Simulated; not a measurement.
# CaNi2Ge2, PBE: a self-consistent calculation at fixed positions

Program: an electronic-structure code (development build), plane waves with its own PAW datasets. The cell is a known structure type with other elements put in, then strained and with its atoms displaced. It was generated, and needn't be a real material.

## Input

Lengths are in Å, energies in eV and positions fractional. Keys for the starting density, mixing and convergence are left out.

```yaml
crystal:
  lattice:
    - [-0.036339, 4.182708, 0.024442]
    - [4.142211, -0.036339, 0.034126]
    - [2.013607, 2.045016, -4.865102]
  atoms:
    - { symbol: Ca, position: [0.860553, 0.005758, 0.023654] }
    - { symbol: Ni, position: [0.741819, 0.292617, 0.55516] }
    - { symbol: Ni, position: [0.239419, 0.808291, 0.517341] }
    - { symbol: Ge, position: [0.41868, 0.452028, 0.212537] }
    - { symbol: Ge, position: [0.664337, 0.597098, 0.769855] }
kpoints:
  mp_grid: { grid: [5, 5, 4], shift: [0.0, 0.5, 0.0] }
magnetization:
  spin_polarized: false
scf:
  occupations: { method: methfessel_paxton, width: 0.0347 }
  lower_state_search: "off"
hamiltonian:
  pseudopotentials: { kind: paw }
  xc: pbe
basis:
  ecutwfc: 420
```

## Result

- Free energy: -22085.8183 eV per cell, -4417.1637 eV per atom (its zero depends on the PAW datasets)
- Energy extrapolated to zero smearing: -22085.8183 eV per cell
- Valence electrons: 74
- k-points at the start of the run: 51
- Spin: not polarised

Electrons near each atom are the smooth valence density's integral over a sphere (radii in Å: Ca 1.40, Ni 1.38, Ge 1.40). The spheres may overlap, only waves up to 11 Å⁻¹ are summed, and the values aren't ionic charges.

| Atom | Electrons |
|---|---|
| Ca 1 | 8.71 |
| Ni 2 | 17.88 |
| Ni 3 | 17.59 |
| Ge 4 | 13.29 |
| Ge 5 | 13.82 |

Long-wave Fourier components of the smooth valence density, as its integral over the cell times exp(-iG·r), in electrons:

| h k l | d, Å | Re | Im |
|---|---|---|---|
| 0 0 1 | 4.894 | -19.2 | 6.32 |
| 1 0 0 | 3.862 | -10.7 | 9.33 |
| 0 1 0 | 3.837 | -11.3 | 2.31 |
| 1 0 1 | 3.829 | -16.2 | 8.82 |
| 0 1 1 | 3.792 | -4.43 | -1.04 |
| 1 -1 0 | 2.969 | -3.59 | -7.54 |
| 1 1 1 | 2.917 | -1.91 | 9.43 |
| 1 0 -1 | 2.587 | 14.6 | 1.93 |
| 0 1 -1 | 2.583 | 5.29 | -0.02 |
| 1 0 2 | 2.558 | 17.0 | -0.83 |
| 0 1 2 | 2.542 | 13.1 | 1.25 |
| 1 -1 1 | 2.542 | 36.0 | 6.54 |
| 1 -1 -1 | 2.534 | 20.4 | 18.7 |
| 1 1 0 | 2.528 | 32.5 | -5.18 |

This state isn't known to be the ground state.
